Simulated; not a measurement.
# WCl6, r2SCAN: a self-consistent calculation at fixed positions

Program: an electronic-structure code (development build), plane waves with its own PAW datasets. The cell is strained, with displaced atoms. It was generated, and needn't be a real material.

## Input

Lengths are in Å, energies in eV and positions fractional. Keys for the starting density, mixing and convergence are left out.

```yaml
crystal:
  lattice:
    - [3.196345, 5.384297, -0.039064]
    - [-3.175739, 5.3724, 0.134306]
    - [-3.340942, 1.83705, 5.7414]
  atoms:
    - { symbol: W, position: [0.997405, 0.989714, 0.001654] }
    - { symbol: Cl, position: [0.371488, 0.840612, 0.237733] }
    - { symbol: Cl, position: [0.776293, 0.143087, 0.232864] }
    - { symbol: Cl, position: [0.090672, 0.54107, 0.246527] }
    - { symbol: Cl, position: [0.622691, 0.157415, 0.762372] }
    - { symbol: Cl, position: [0.206367, 0.862962, 0.76126] }
    - { symbol: Cl, position: [0.908981, 0.466381, 0.757407] }
kpoints:
  mp_grid: { grid: [4, 4, 3], shift: [0.0, 0.0, 0.5] }
magnetization:
  spin_polarized: false
scf:
  occupations: { method: fermi_dirac }
  lower_state_search: "off"
hamiltonian:
  pseudopotentials: { kind: paw }
  xc: r2scan
basis:
  ecutwfc: 500
```

## Result

- Free energy: -16905.5903 eV per cell, -2415.0843 eV per atom (its zero depends on the PAW datasets)
- Energy extrapolated to zero smearing: -16905.5902 eV per cell
- Valence electrons: 56
- k-points at the start of the run: 26
- Spin: not polarised

Electrons near each atom are the smooth valence density's integral over a sphere (radii in Å: W 1.40, Cl 1.28). The spheres may overlap, only waves up to 11 Å⁻¹ are summed, and the values aren't ionic charges.

| Atom | Electrons |
|---|---|
| W 1 | 12.52 |
| Cl 2 | 6.25 |
| Cl 3 | 6.20 |
| Cl 4 | 6.30 |
| Cl 5 | 6.26 |
| Cl 6 | 6.21 |
| Cl 7 | 6.23 |

Long-wave Fourier components of the smooth valence density, as its integral over the cell times exp(-iG·r), in electrons:

| h k l | d, Å | Re | Im |
|---|---|---|---|
| 0 0 1 | 5.632 | 13.5 | -0.07 |
| 0 1 1 | 5.290 | 14.8 | 0.47 |
| 1 0 0 | 5.162 | 14.6 | 0.22 |
| 1 1 0 | 5.098 | 15.1 | 1.38 |
| 1 0 -1 | 4.686 | 12.9 | 0.05 |
| 1 1 1 | 4.574 | 12.8 | 0.45 |
| 0 1 0 | 4.475 | 12.0 | 0.79 |
| 0 1 2 | 3.438 | 6.48 | -0.15 |
| 1 1 -1 | 3.293 | 6.68 | 0.99 |
| 1 0 1 | 3.287 | 5.49 | 0.56 |
| 1 -1 -1 | 3.182 | -3.51 | -0.78 |
| 2 1 0 | 3.130 | -1.98 | 0.33 |
| 1 2 1 | 3.118 | -3.12 | 1.27 |
| 1 0 -2 | 2.928 | 4.25 | 0.18 |

This state isn't known to be the ground state.
